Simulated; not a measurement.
# O2LiV, HSE06: a self-consistent calculation at fixed positions

Program: an electronic-structure code (development build), plane waves with its own PAW datasets. The cell is a known structure type with other elements put in, at an estimated volume. It was generated, and needn't be a real material.

## Input

Lengths are in Å, energies in eV and positions fractional. Keys for the starting density, mixing and convergence are left out.

```yaml
crystal:
  lattice:
    - [2.950219, 0.0, 0.0]
    - [-1.47511, 2.554965, 0.0]
    - [0.0, -1.703307, 4.891984]
  atoms:
    - { symbol: O, position: [0.2416, 0.4832, 0.7248], spin: 0.0 }
    - { symbol: O, position: [0.7584, 0.5168, 0.2752], spin: 0.0 }
    - { symbol: Li, position: [0.0, 0.0, 0.0], spin: 0.0 }
    - { symbol: V, position: [0.5, 0.0, 0.5], spin: 2.0 }
kpoints:
  mp_grid: { grid: [7, 7, 4], shift: [0, 0, 0] }
magnetization:
  spin_polarized: true
scf:
  occupations: { method: fermi_dirac }
hamiltonian:
  pseudopotentials: { kind: paw }
  xc: hse06
basis:
  ecutwfc: 420
```

## Result

- Free energy: -4255.2664 eV per cell, -1063.8166 eV per atom (its zero depends on the PAW datasets)
- Energy extrapolated to zero smearing: -4255.2664 eV per cell
- Valence electrons: 28
- k-points at the start of the run: 60
- Spin: collinear
- Total spin moment of the cell: about 2.0 μB

Electrons near each atom are the smooth valence density's integral over a sphere (radii in Å: O 0.95, Li 1.40, V 1.40). The spheres may overlap, only waves up to 11 Å⁻¹ are summed, and the values aren't ionic charges. The spin moments are the program's own, from other spheres that don't overlap.

| Atom | Electrons | Spin moment, μB |
|---|---|---|
| O 1 | 5.79 | 0.03 |
| O 2 | 5.79 | 0.03 |
| Li 3 | 3.15 | 0.00 |
| V 4 | 12.81 | 1.55 |

Long-wave Fourier components of the smooth valence density, as its integral over the cell times exp(-iG·r), in electrons:

| h k l | d, Å | Re | Im |
|---|---|---|---|
| 0 0 1 | 4.892 | -9.96 | 0.00 |
| 0 1 -1 | 2.517 | -5.04 | 0.00 |
| 1 0 0 | 2.517 | -5.04 | 0.00 |
| 1 -1 0 | 2.517 | -5.04 | 0.00 |
| 0 0 2 | 2.446 | 1.44 | 0.00 |
| 0 1 0 | 2.413 | 0.99 | 0.00 |
| 1 0 -1 | 2.413 | 0.99 | 0.00 |
| 1 -1 1 | 2.413 | 0.99 | 0.00 |
| 0 1 -2 | 2.097 | 13.9 | 0.00 |
| 1 0 1 | 2.097 | 13.9 | 0.00 |
| 1 -1 -1 | 2.097 | 13.9 | 0.00 |
| 0 1 1 | 1.927 | -2.57 | 0.00 |
| 1 0 -2 | 1.927 | -2.57 | 0.00 |
| 1 -1 2 | 1.927 | -2.57 | 0.00 |

This state isn't known to be the ground state. A hybrid can settle in a wrong state on a partly filled d or f shell, so these values are doubtful.
